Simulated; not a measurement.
# MgBiLi2, PBE: a self-consistent calculation at fixed positions

Program: an electronic-structure code (development build), plane waves with its own PAW datasets. The cell is a known structure type with other elements put in, then strained and with its atoms displaced. It was generated, and needn't be a real material.

## Input

Lengths are in Å, energies in eV and positions fractional. Keys for the starting density, mixing and convergence are left out.

```yaml
crystal:
  lattice:
    - [-0.003831, 3.381172, 3.24607]
    - [3.569634, -0.087414, 3.329653]
    - [3.455207, 3.350329, 0.027012]
  atoms:
    - { symbol: Mg, position: [0.010264, 0.006923, 0.978067] }
    - { symbol: Bi, position: [0.511982, 0.504566, 0.515703] }
    - { symbol: Li, position: [0.263112, 0.223405, 0.25791] }
    - { symbol: Li, position: [0.736806, 0.794325, 0.73754] }
kpoints:
  mp_grid: { grid: [5, 5, 5], shift: [0.0, 0.5, 0.5] }
magnetization:
  spin_polarized: false
scf:
  occupations: { method: fermi_dirac, width: 0.0639 }
  lower_state_search: "off"
hamiltonian:
  pseudopotentials: { kind: paw }
  xc: pbe
basis:
  ecutwfc: 420
```

## Result

- Free energy: -14730.9280 eV per cell, -3682.7320 eV per atom (its zero depends on the PAW datasets)
- Energy extrapolated to zero smearing: -14730.9178 eV per cell
- Valence electrons: 31
- k-points at the start of the run: 63
- Spin: not polarised

Electrons near each atom are the smooth valence density's integral over a sphere (radii in Å: Mg 1.40, Bi 1.40, Li 1.40). The spheres may overlap, only waves up to 11 Å⁻¹ are summed, and the values aren't ionic charges.

| Atom | Electrons |
|---|---|
| Mg 1 | 8.88 |
| Bi 2 | 12.95 |
| Li 3 | 2.73 |
| Li 4 | 2.73 |

Long-wave Fourier components of the smooth valence density, as its integral over the cell times exp(-iG·r), in electrons:

| h k l | d, Å | Re | Im |
|---|---|---|---|
| 0 1 0 | 4.029 | -1.37 | -0.10 |
| 1 0 0 | 3.897 | -2.54 | 0.25 |
| 1 1 1 | 3.896 | -2.32 | 2.27 |
| 0 0 1 | 3.857 | -2.44 | 2.05 |
| 0 1 1 | 3.511 | 12.7 | -0.30 |
| 1 0 1 | 3.408 | 12.4 | -1.08 |
| 1 1 0 | 3.273 | 12.1 | -1.48 |
| 1 -1 0 | 2.488 | 15.8 | -0.24 |
| 1 2 1 | 2.433 | 15.4 | -1.76 |
| 1 1 2 | 2.405 | 15.1 | -0.76 |
| 0 1 -1 | 2.380 | 15.1 | -0.96 |
| 1 0 -1 | 2.357 | 15.1 | -1.18 |
| 2 1 1 | 2.342 | 14.9 | -1.89 |
| 0 2 1 | 2.141 | 0.02 | 1.17 |

This state isn't known to be the ground state.
